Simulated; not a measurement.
# Au4BaScP8, RPBE: a self-consistent calculation at fixed positions

Program: an electronic-structure code (development build), plane waves with its own PAW datasets. The cell is a crystal's, with a point defect. It was generated, and needn't be a real material.

## Input

Lengths are in Å, energies in eV and positions fractional. Keys for the starting density, mixing and convergence are left out.

```yaml
crystal:
  lattice:
    - [-3.321251, 4.466093, -0.059708]
    - [3.485067, -0.026688, 10.656913]
    - [3.108617, 4.309811, 0.101479]
  atoms:
    - { symbol: Au, position: [0.257212, 0.580824, 0.962474] }
    - { symbol: Au, position: [0.993889, 0.929997, 0.26465] }
    - { symbol: Au, position: [0.699174, 0.423365, 0.041303] }
    - { symbol: Au, position: [0.067491, 0.079067, 0.716584] }
    - { symbol: Ba, position: [0.111601, 0.245229, 0.123058] }
    - { symbol: Sc, position: [0.893179, 0.769033, 0.867668] }
    - { symbol: P, position: [0.125874, 0.608483, 0.375879] }
    - { symbol: P, position: [0.485306, 0.594245, 0.503914] }
    - { symbol: P, position: [0.513808, 0.911791, 0.486866] }
    - { symbol: P, position: [0.389459, 0.902292, 0.150988] }
    - { symbol: P, position: [0.887806, 0.397763, 0.575995] }
    - { symbol: P, position: [0.546878, 0.41503, 0.505069] }
    - { symbol: P, position: [0.513505, 0.107768, 0.496615] }
    - { symbol: P, position: [0.599758, 0.10145, 0.889738] }
kpoints:
  mp_grid: { grid: [4, 2, 4], shift: [0.5, 0.5, 0.0] }
magnetization:
  spin_polarized: false
scf:
  occupations: { method: gaussian, width: 0.0297 }
  lower_state_search: "off"
hamiltonian:
  pseudopotentials: { kind: paw }
  xc: rpbe
total_charge: -1
basis:
  ecutwfc: 420
```

## Result

- Free energy: -66816.2998 eV per cell, -4772.5928 eV per atom (its zero depends on the PAW datasets)
- Energy extrapolated to zero smearing: -66816.2979 eV per cell
- Valence electrons: 138
- k-points at the start of the run: 16
- Spin: not polarised

Electrons near each atom are the smooth valence density's integral over a sphere (radii in Å: Au 1.40, Ba 1.40, Sc 1.40, P 1.39). The spheres may overlap, only waves up to 11 Å⁻¹ are summed, and the values aren't ionic charges.

| Atom | Electrons |
|---|---|
| Au 1 | 18.11 |
| Au 2 | 18.07 |
| Au 3 | 17.99 |
| Au 4 | 17.99 |
| Ba 5 | 7.43 |
| Sc 6 | 9.18 |
| P 7 | 4.83 |
| P 8 | 4.87 |
| P 9 | 4.83 |
| P 10 | 5.09 |
| P 11 | 4.84 |
| P 12 | 5.15 |
| P 13 | 4.86 |
| P 14 | 4.66 |

Long-wave Fourier components of the smooth valence density, as its integral over the cell times exp(-iG·r), in electrons:

| h k l | d, Å | Re | Im |
|---|---|---|---|
| 0 1 0 | 10.566 | 1.88 | 0.55 |
| 0 2 0 | 5.283 | 30.9 | -0.43 |
| 1 -1 0 | 5.188 | 16.7 | -8.13 |
| 1 0 0 | 5.102 | 22.1 | -4.69 |
| 0 1 1 | 4.976 | -16.7 | 2.50 |
| 0 0 1 | 4.872 | 21.4 | -0.36 |
| 1 0 1 | 4.384 | 5.47 | 1.20 |
| 1 -2 0 | 4.310 | 31.2 | -2.21 |
| 0 2 1 | 4.205 | 28.2 | -2.48 |
| 1 1 0 | 4.167 | 30.7 | -0.27 |
| 1 1 1 | 4.066 | 12.3 | 1.02 |
| 1 -1 1 | 4.033 | -11.7 | 1.27 |
| 0 1 -1 | 4.022 | -25.4 | 2.56 |
| 0 3 0 | 3.522 | -1.07 | -2.20 |

This state isn't known to be the ground state.
